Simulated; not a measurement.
# Sr4Fe4O8, PBE +U: a self-consistent calculation at fixed positions

Program: an electronic-structure code (development build), plane waves with its own PAW datasets. The cell is strained, with displaced atoms. It was generated, and needn't be a real material.

## Input

Lengths are in Å, energies in eV and positions fractional. Keys for the starting density, mixing and convergence are left out.

```yaml
crystal:
  lattice:
    - [7.904518, 0.079119, 0.016506]
    - [0.046745, 4.19521, 3.572962]
    - [-0.032374, -4.160999, 3.533669]
  atoms:
    - { symbol: Sr, position: [0.239763, 0.475631, 0.9742] }
    - { symbol: Sr, position: [0.237995, 0.983067, 0.495607] }
    - { symbol: Sr, position: [0.767478, 0.509879, 0.039762] }
    - { symbol: Sr, position: [0.737236, 0.007686, 0.488449] }
    - { symbol: Fe, position: [0.004098, 0.023178, 0.004863], spin: 4.0 }
    - { symbol: Fe, position: [0.020353, 0.503422, 0.512175], spin: 4.0 }
    - { symbol: Fe, position: [0.528044, 0.027887, 0.959938], spin: 4.0 }
    - { symbol: Fe, position: [0.469741, 0.508863, 0.515126], spin: 4.0 }
    - { symbol: O, position: [0.244281, 0.031086, 0.999357] }
    - { symbol: O, position: [0.231205, 0.485321, 0.47022] }
    - { symbol: O, position: [0.760143, 0.999179, 0.958021] }
    - { symbol: O, position: [0.742114, 0.505261, 0.529377] }
    - { symbol: O, position: [0.990983, 0.725261, 0.25226] }
    - { symbol: O, position: [0.008907, 0.288908, 0.763682] }
    - { symbol: O, position: [0.498165, 0.735005, 0.248189] }
    - { symbol: O, position: [0.481352, 0.279825, 0.774143] }
kpoints:
  mp_grid: { grid: [3, 4, 4], shift: [0.5, 0.0, 0.5] }
magnetization:
  spin_polarized: true
scf:
  occupations: { method: fermi_dirac }
hamiltonian:
  pseudopotentials: { kind: paw }
  xc: pbe
  hubbard:
    projectors: all-electron-ortho-atomic
    sites: [{ species: Fe, l: d, u_eff: 3.09 }]
basis:
  ecutwfc: 420
```

## Result

- Free energy: -36642.0127 eV per cell, -2290.1258 eV per atom (its zero depends on the PAW datasets)
- Energy extrapolated to zero smearing: -36642.0106 eV per cell
- Valence electrons: 152
- k-points at the start of the run: 24
- Spin: collinear
- Total spin moment of the cell: about 0.0 μB

Electrons near each atom are the smooth valence density's integral over a sphere (radii in Å: Sr 1.40, Fe 1.40, O 0.95). The spheres may overlap, only waves up to 11 Å⁻¹ are summed, and the values aren't ionic charges. The spin moments are the program's own, from other spheres that don't overlap.

| Atom | Electrons | Spin moment, μB |
|---|---|---|
| Sr 1 | 8.22 | 0.00 |
| Sr 2 | 8.07 | 0.00 |
| Sr 3 | 8.13 | 0.00 |
| Sr 4 | 8.05 | 0.00 |
| Fe 5 | 15.62 | -3.14 |
| Fe 6 | 16.34 | 2.90 |
| Fe 7 | 15.75 | 3.09 |
| Fe 8 | 15.57 | -3.17 |
| O 9 | 5.65 | -0.05 |
| O 10 | 5.84 | 0.04 |
| O 11 | 5.72 | 0.04 |
| O 12 | 5.59 | -0.02 |
| O 13 | 5.66 | 0.01 |
| O 14 | 5.70 | 0.00 |
| O 15 | 5.59 | -0.04 |
| O 16 | 5.71 | 0.05 |

Long-wave Fourier components of the smooth valence density, as its integral over the cell times exp(-iG·r), in electrons:

| h k l | d, Å | Re | Im |
|---|---|---|---|
| 1 0 0 | 7.903 | 2.85 | -3.23 |
| 0 1 0 | 5.439 | -4.35 | -4.81 |
| 0 0 1 | 5.388 | 0.71 | 5.43 |
| 1 1 0 | 4.513 | -4.36 | 6.05 |
| 1 0 -1 | 4.472 | 0.72 | 9.44 |
| 1 -1 0 | 4.448 | 1.23 | 6.43 |
| 1 0 1 | 4.432 | 1.88 | 1.53 |
| 0 1 -1 | 4.177 | 25.2 | -8.99 |
| 2 0 0 | 3.952 | 24.9 | -5.08 |
| 1 1 -1 | 3.723 | 1.50 | 2.15 |
| 1 -1 1 | 3.664 | 1.13 | -5.15 |
| 0 1 1 | 3.553 | 65.6 | -6.55 |
| 1 1 1 | 3.246 | -4.34 | -4.35 |
| 1 -1 -1 | 3.236 | 4.71 | -0.62 |

This state isn't known to be the ground state.
